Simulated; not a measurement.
# Na6Al2P4, a composed functional: a self-consistent calculation at fixed positions

Program: an electronic-structure code (development build), plane waves with its own PAW datasets. The cell is strained, with displaced atoms. It was generated, and needn't be a real material.

## Input

Lengths are in Å, energies in eV and positions fractional. Keys for the starting density, mixing and convergence are left out.

```yaml
crystal:
  lattice:
    - [-0.015577, -0.006232, 6.098951]
    - [6.789541, -0.014189, -0.017361]
    - [3.388739, 6.585572, -3.064921]
  atoms:
    - { symbol: Na, position: [0.246504, 0.499414, 0.978963] }
    - { symbol: Na, position: [0.753913, 0.520886, 0.978934] }
    - { symbol: Al, position: [0.244352, 0.977895, 0.012995] }
    - { symbol: Al, position: [0.709903, 0.98491, 0.987351] }
    - { symbol: P, position: [0.120633, 0.114412, 0.194297] }
    - { symbol: P, position: [0.924897, 0.867494, 0.826835] }
    - { symbol: P, position: [0.402436, 0.262957, 0.806354] }
    - { symbol: P, position: [0.601966, 0.699013, 0.183914] }
    - { symbol: Na, position: [0.253975, 0.016747, 0.605054] }
    - { symbol: Na, position: [0.68101, 0.029595, 0.376962] }
    - { symbol: Na, position: [0.221364, 0.614543, 0.403656] }
    - { symbol: Na, position: [0.795214, 0.374076, 0.614406] }
kpoints:
  mp_grid: { grid: [3, 3, 3], shift: [0.0, 0.0, 0.5] }
magnetization:
  spin_polarized: false
scf:
  occupations: { method: fermi_dirac }
  lower_state_search: "off"
hamiltonian:
  pseudopotentials: { kind: paw }
  xc: { exchange: r2scan, correlation: pbesol }
basis:
  ecutwfc: 500
```

## Result

- Free energy: -13082.2303 eV per cell, -1090.1859 eV per atom (its zero depends on the PAW datasets)
- Energy extrapolated to zero smearing: -13082.2303 eV per cell
- Valence electrons: 80
- k-points at the start of the run: 14
- Spin: not polarised

Electrons near each atom are the smooth valence density's integral over a sphere (radii in Å: Na 1.40, Al 1.40, P 1.39). The spheres may overlap, only waves up to 11 Å⁻¹ are summed, and the values aren't ionic charges.

| Atom | Electrons |
|---|---|
| Na 1 | 8.38 |
| Na 2 | 8.38 |
| Al 3 | 2.37 |
| Al 4 | 2.40 |
| P 5 | 4.53 |
| P 6 | 4.68 |
| P 7 | 4.73 |
| P 8 | 4.70 |
| Na 9 | 8.29 |
| Na 10 | 8.19 |
| Na 11 | 8.21 |
| Na 12 | 8.20 |

Long-wave Fourier components of the smooth valence density, as the integral over the cell of the density times exp(-iG·r), in electrons:

| h k l | d, Å | Re | Im |
|---|---|---|---|
| 0 0 1 | 6.590 | 1.95 | 2.01 |
| 0 1 0 | 6.046 | -3.69 | -1.17 |
| 0 1 1 | 6.025 | -4.86 | 1.19 |
| 1 0 -1 | 5.539 | -0.35 | -1.34 |
| 1 0 0 | 5.531 | 0.11 | -1.87 |
| 1 -1 -1 | 4.549 | -1.60 | -1.93 |
| 1 1 0 | 4.526 | 1.45 | -0.64 |
| 1 -1 0 | 3.746 | -5.52 | -1.96 |
| 1 -1 -2 | 3.741 | 8.19 | 4.51 |
| 1 1 -1 | 3.738 | -12.4 | -0.16 |
| 1 1 1 | 3.723 | 1.40 | 0.96 |
| 0 1 -1 | 3.695 | -20.9 | 5.41 |
| 0 1 2 | 3.681 | -23.0 | -0.53 |
| 1 0 -2 | 3.568 | 1.29 | 0.27 |

This state isn't known to be the ground state.
